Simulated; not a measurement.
# Fe2Cl6, LDA with spin-orbit coupling: a self-consistent calculation at fixed positions

Program: an electronic-structure code (development build), plane waves with its own PAW datasets. The cell is strained, with displaced atoms. It was generated, and needn't be a real material.

## Input

Lengths are in Å, energies in eV and positions fractional. Keys for the starting density, mixing and convergence are left out.

```yaml
crystal:
  lattice:
    - [3.042715, -5.251896, 0.116797]
    - [-3.030725, 1.62843, 5.960454]
    - [-2.966245, -5.207746, 0.130897]
  atoms:
    - { symbol: Fe, position: [0.606902, 0.95929, 0.698231], spin: 4, spin_axis: [0.50121, -0.86511, 0.01924] }
    - { symbol: Fe, position: [0.320574, 0.973453, 0.311719], spin: 4, spin_axis: [0.50121, -0.86511, 0.01924] }
    - { symbol: Cl, position: [0.516099, 0.206051, 0.564693] }
    - { symbol: Cl, position: [0.807442, 0.217461, 0.925111] }
    - { symbol: Cl, position: [0.152846, 0.235611, 0.296755] }
    - { symbol: Cl, position: [0.47664, 0.763185, 0.442492] }
    - { symbol: Cl, position: [0.18156, 0.779172, 0.108558] }
    - { symbol: Cl, position: [0.823565, 0.812771, 0.749948] }
kpoints:
  mp_grid: { grid: [4, 3, 4], shift: [0.5, 0.5, 0.0] }
magnetization:
  noncollinear: true
  spin_orbit: true
scf:
  occupations: { method: fermi_dirac }
hamiltonian:
  pseudopotentials: { kind: paw_fr }
  xc: lda
basis:
  ecutwfc: 420
```

## Result

- Free energy: -15108.8774 eV per cell, -1888.6097 eV per atom (its zero depends on the PAW datasets)
- Energy extrapolated to zero smearing: -15108.7962 eV per cell
- Valence electrons: 74
- k-points at the start of the run: 48
- Spin: spinor wavefunctions
- Total spin moment of the cell: about (0.0, -0.3, 0.2) μB

Electrons near each atom are the smooth valence density's integral over a sphere (radii in Å: Fe 1.40, Cl 1.28). The spheres may overlap, only waves up to 11 Å⁻¹ are summed, and the values aren't ionic charges. The spin moments are the program's own, under a smooth weight round each atom that overlaps its neighbours', so an atom can show some of a neighbour's spin and they needn't add up to the total.

| Atom | Electrons | Spin moment (x, y, z), μB |
|---|---|---|
| Fe 1 | 15.85 | 0.55, 2.52, -1.47 |
| Fe 2 | 15.63 | -0.54, -2.72, 1.62 |
| Cl 3 | 6.17 | 0.02, 0.07, -0.04 |
| Cl 4 | 6.12 | -0.02, -0.08, 0.04 |
| Cl 5 | 6.11 | -0.01, -0.05, 0.03 |
| Cl 6 | 6.20 | 0.00, -0.01, 0.01 |
| Cl 7 | 6.34 | -0.02, -0.10, 0.06 |
| Cl 8 | 6.26 | 0.03, 0.12, -0.07 |

Long-wave Fourier components of the smooth valence density, as its integral over the cell times exp(-iG·r), in electrons:

| h k l | d, Å | Re | Im |
|---|---|---|---|
| 0 1 0 | 5.990 | 35.1 | 5.60 |
| 1 0 1 | 5.081 | -16.5 | -1.89 |
| 1 -1 0 | 5.007 | -18.2 | 2.17 |
| 0 0 1 | 4.938 | -12.1 | -0.19 |
| 1 0 0 | 4.566 | -17.3 | -3.44 |
| 0 1 1 | 4.539 | -10.8 | 0.53 |
| 1 -1 1 | 4.428 | -16.9 | 0.48 |
| 1 1 1 | 3.488 | -10.3 | -4.27 |
| 1 -2 0 | 3.380 | -11.9 | 1.17 |
| 0 1 -1 | 3.347 | -6.85 | -2.67 |
| 2 -1 1 | 3.033 | 8.81 | 4.43 |
| 1 -1 -1 | 3.004 | 15.7 | -0.39 |
| 0 2 0 | 2.995 | 2.06 | 9.68 |
| 1 0 2 | 2.994 | 11.2 | 4.94 |

This state isn't known to be the ground state.
